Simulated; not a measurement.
# Os2Si2La, PBE: a self-consistent calculation at fixed positions

Program: an electronic-structure code (development build), plane waves with its own PAW datasets. The cell is strained, with displaced atoms. It was generated, and needn't be a real material.

## Input

Lengths are in Å, energies in eV and positions fractional. Keys for the starting density, mixing and convergence are left out.

```yaml
crystal:
  lattice:
    - [0.010904, 4.248241, 0.029734]
    - [4.245165, 0.010904, -0.032271]
    - [2.166691, 2.093955, -5.126106]
  atoms:
    - { symbol: Os, position: [0.734955, 0.26227, 0.494912] }
    - { symbol: Os, position: [0.221433, 0.739512, 0.506088] }
    - { symbol: Si, position: [0.378941, 0.362322, 0.257775] }
    - { symbol: Si, position: [0.650523, 0.626639, 0.727557] }
    - { symbol: La, position: [0.999379, 0.994617, 0.992604] }
kpoints:
  mp_grid: { grid: [5, 5, 4], shift: [0.5, 0.0, 0.5] }
magnetization:
  spin_polarized: false
scf:
  occupations: { method: fermi_dirac }
  lower_state_search: "off"
hamiltonian:
  pseudopotentials: { kind: paw }
  xc: pbe
basis:
  ecutwfc: 420
```

## Result

- Free energy: -30293.9235 eV per cell, -6058.7847 eV per atom (its zero depends on the PAW datasets)
- Energy extrapolated to zero smearing: -30293.8760 eV per cell
- Valence electrons: 51
- k-points at the start of the run: 50
- Spin: not polarised

Electrons near each atom are the smooth valence density's integral over a sphere (radii in Å: Os 1.40, Si 1.40, La 1.40). The spheres may overlap, only waves up to 11 Å⁻¹ are summed, and the values aren't ionic charges.

| Atom | Electrons |
|---|---|
| Os 1 | 15.01 |
| Os 2 | 15.02 |
| Si 3 | 3.83 |
| Si 4 | 3.99 |
| La 5 | 8.23 |

Long-wave Fourier components of the smooth valence density, as its integral over the cell times exp(-iG·r), in electrons:

| h k l | d, Å | Re | Im |
|---|---|---|---|
| 0 0 1 | 5.124 | -19.2 | 0.42 |
| 1 0 0 | 3.944 | 4.35 | 0.40 |
| 0 1 1 | 3.943 | 4.13 | 0.26 |
| 1 0 1 | 3.905 | 3.06 | 0.39 |
| 0 1 0 | 3.901 | 1.63 | 0.12 |
| 1 1 1 | 3.011 | -11.9 | -2.06 |
| 1 -1 0 | 2.995 | -11.9 | -3.06 |
| 0 1 2 | 2.681 | 4.38 | 0.56 |
| 1 0 -1 | 2.680 | 3.19 | -0.50 |
| 1 0 2 | 2.644 | 3.80 | 0.23 |
| 0 1 -1 | 2.642 | 5.94 | -0.05 |
| 1 -1 -1 | 2.609 | 18.1 | 2.10 |
| 1 1 2 | 2.597 | 18.0 | 2.32 |
| 1 1 0 | 2.595 | 17.9 | 2.15 |

This state isn't known to be the ground state.
